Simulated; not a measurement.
# Y4Te4, PBE: a self-consistent calculation at fixed positions

Program: an electronic-structure code (development build), plane waves with its own PAW datasets. The cell is strained, with displaced atoms. It was generated, and needn't be a real material.

## Input

Lengths are in Å, energies in eV and positions fractional. Keys for the starting density, mixing and convergence are left out.

```yaml
crystal:
  lattice:
    - [-3.202474, 0.06299, 3.10022]
    - [2.996454, -5.937083, 2.76822]
    - [2.910337, 5.976946, 2.934063]
  atoms:
    - { symbol: "Y", position: [0.06056, 0.239744, 0.698537] }
    - { symbol: "Y", position: [0.993946, 0.74566, 0.239433] }
    - { symbol: "Y", position: [0.513603, 0.261803, 0.256826] }
    - { symbol: "Y", position: [0.497352, 0.748878, 0.752236] }
    - { symbol: Te, position: [0.989286, 0.974719, 0.992927] }
    - { symbol: Te, position: [0.026679, 0.490991, 0.491253] }
    - { symbol: Te, position: [0.495772, 0.995346, 0.513571] }
    - { symbol: Te, position: [0.468512, 0.516079, 0.032446] }
kpoints:
  mp_grid: { grid: [4, 3, 3], shift: [0.5, 0.5, 0.0] }
magnetization:
  spin_polarized: false
scf:
  occupations: { method: fermi_dirac }
  lower_state_search: "off"
hamiltonian:
  pseudopotentials: { kind: paw }
  xc: pbe
basis:
  ecutwfc: 420
```

## Result

- Free energy: -43323.3933 eV per cell, -5415.4242 eV per atom (its zero depends on the PAW datasets)
- Energy extrapolated to zero smearing: -43323.3227 eV per cell
- Valence electrons: 108
- k-points at the start of the run: 18
- Spin: not polarised

Electrons near each atom are the smooth valence density's integral over a sphere (radii in Å: Y 1.40, Te 1.40). The spheres may overlap, only waves up to 11 Å⁻¹ are summed, and the values aren't ionic charges.

| Atom | Electrons |
|---|---|
| Y 1 | 9.05 |
| Y 2 | 9.04 |
| Y 3 | 8.97 |
| Y 4 | 8.99 |
| Te 5 | 14.34 |
| Te 6 | 14.41 |
| Te 7 | 14.39 |
| Te 8 | 14.37 |

Long-wave Fourier components of the smooth valence density, as its integral over the cell times exp(-iG·r), in electrons:

| h k l | d, Å | Re | Im |
|---|---|---|---|
| 0 0 1 | 6.790 | -2.85 | -2.28 |
| 0 1 0 | 6.724 | -0.51 | 3.33 |
| 0 1 -1 | 5.955 | 0.34 | 1.14 |
| 1 0 0 | 4.453 | -0.46 | -6.01 |
| 0 1 1 | 4.103 | -0.25 | 12.2 |
| 1 -1 0 | 3.791 | 2.62 | 4.15 |
| 1 0 -1 | 3.743 | -3.52 | 1.23 |
| 1 0 1 | 3.704 | 1.92 | 1.85 |
| 1 1 0 | 3.639 | -1.47 | 4.39 |
| 1 -1 1 | 3.618 | 18.0 | -1.63 |
| 0 1 -2 | 3.588 | 3.27 | -0.85 |
| 0 2 -1 | 3.559 | 0.07 | 0.66 |
| 1 1 -1 | 3.517 | 18.4 | 9.14 |
| 0 0 2 | 3.395 | 18.0 | -7.63 |

This state isn't known to be the ground state.
